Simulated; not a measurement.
# Tl2F2Tb2, HSE06: a self-consistent calculation at fixed positions

Program: an electronic-structure code (development build), plane waves with its own PAW datasets. The cell is a known structure type with other elements put in, at an estimated volume. It was generated, and needn't be a real material.

## Input

Lengths are in Å, energies in eV and positions fractional. Keys for the starting density, mixing and convergence are left out.

```yaml
crystal:
  lattice:
    - [3.982643, 0.0, 0.0]
    - [0.0, 3.982643, 0.0]
    - [0.0, 0.0, 7.148103]
  atoms:
    - { symbol: Tl, position: [0.25, 0.25, 0.6461], spin: 0.0 }
    - { symbol: Tl, position: [0.75, 0.75, 0.3539], spin: 0.0 }
    - { symbol: F, position: [0.75, 0.25, 0.0], spin: 0.0 }
    - { symbol: F, position: [0.25, 0.75, 0.0], spin: 0.0 }
    - { symbol: Tb, position: [0.25, 0.25, 0.22887], spin: 6.0 }
    - { symbol: Tb, position: [0.75, 0.75, 0.77113], spin: 6.0 }
kpoints:
  mp_grid: { grid: [5, 5, 3], shift: [0, 0, 0] }
magnetization:
  spin_polarized: true
scf:
  occupations: { method: fermi_dirac, width: 0.0156 }
hamiltonian:
  pseudopotentials: { kind: paw }
  xc: hse06
basis:
  ecutwfc: 420
```

## Result

- Free energy: -44405.4793 eV per cell, -7400.9132 eV per atom (its zero depends on the PAW datasets)
- Energy extrapolated to zero smearing: -44405.4786 eV per cell
- Valence electrons: 78
- k-points at the start of the run: 12
- Spin: collinear
- Total spin moment of the cell: about 13.8 μB

Electrons near each atom are the smooth valence density's integral over a sphere (radii in Å: Tl 1.40, F 0.96, Tb 1.40). The spheres may overlap, only waves up to 11 Å⁻¹ are summed, and the values aren't ionic charges. The spin moments are the program's own, from other spheres that don't overlap.

| Atom | Electrons | Spin moment, μB |
|---|---|---|
| Tl 1 | 11.57 | 0.15 |
| Tl 2 | 11.57 | 0.15 |
| F 3 | 6.73 | 0.02 |
| F 4 | 6.73 | 0.02 |
| Tb 5 | 16.71 | 6.17 |
| Tb 6 | 16.71 | 6.17 |

Long-wave Fourier components of the smooth valence density, as its integral over the cell times exp(-iG·r), in electrons:

| h k l | d, Å | Re | Im |
|---|---|---|---|
| 0 0 1 | 7.148 | 3.90 | 0.00 |
| 0 0 2 | 3.574 | -17.4 | 0.00 |
| 0 1 1 | 3.479 | -12.4 | 0.00 |
| 0 1 -1 | 3.479 | 12.4 | 0.00 |
| 1 0 1 | 3.479 | -12.4 | 0.00 |
| 1 0 -1 | 3.479 | 12.4 | 0.00 |
| 1 1 0 | 2.816 | -23.9 | 0.00 |
| 1 -1 0 | 2.816 | 23.9 | 0.00 |
| 0 1 2 | 2.660 | -17.0 | 0.00 |
| 0 1 -2 | 2.660 | 17.0 | 0.00 |
| 1 0 2 | 2.660 | -17.0 | 0.00 |
| 1 0 -2 | 2.660 | 17.0 | 0.00 |
| 1 1 1 | 2.620 | 14.5 | 0.00 |
| 1 1 -1 | 2.620 | 14.5 | 0.00 |

This state isn't known to be the ground state. A hybrid can settle in a wrong state on a partly filled d or f shell, so these values are doubtful.
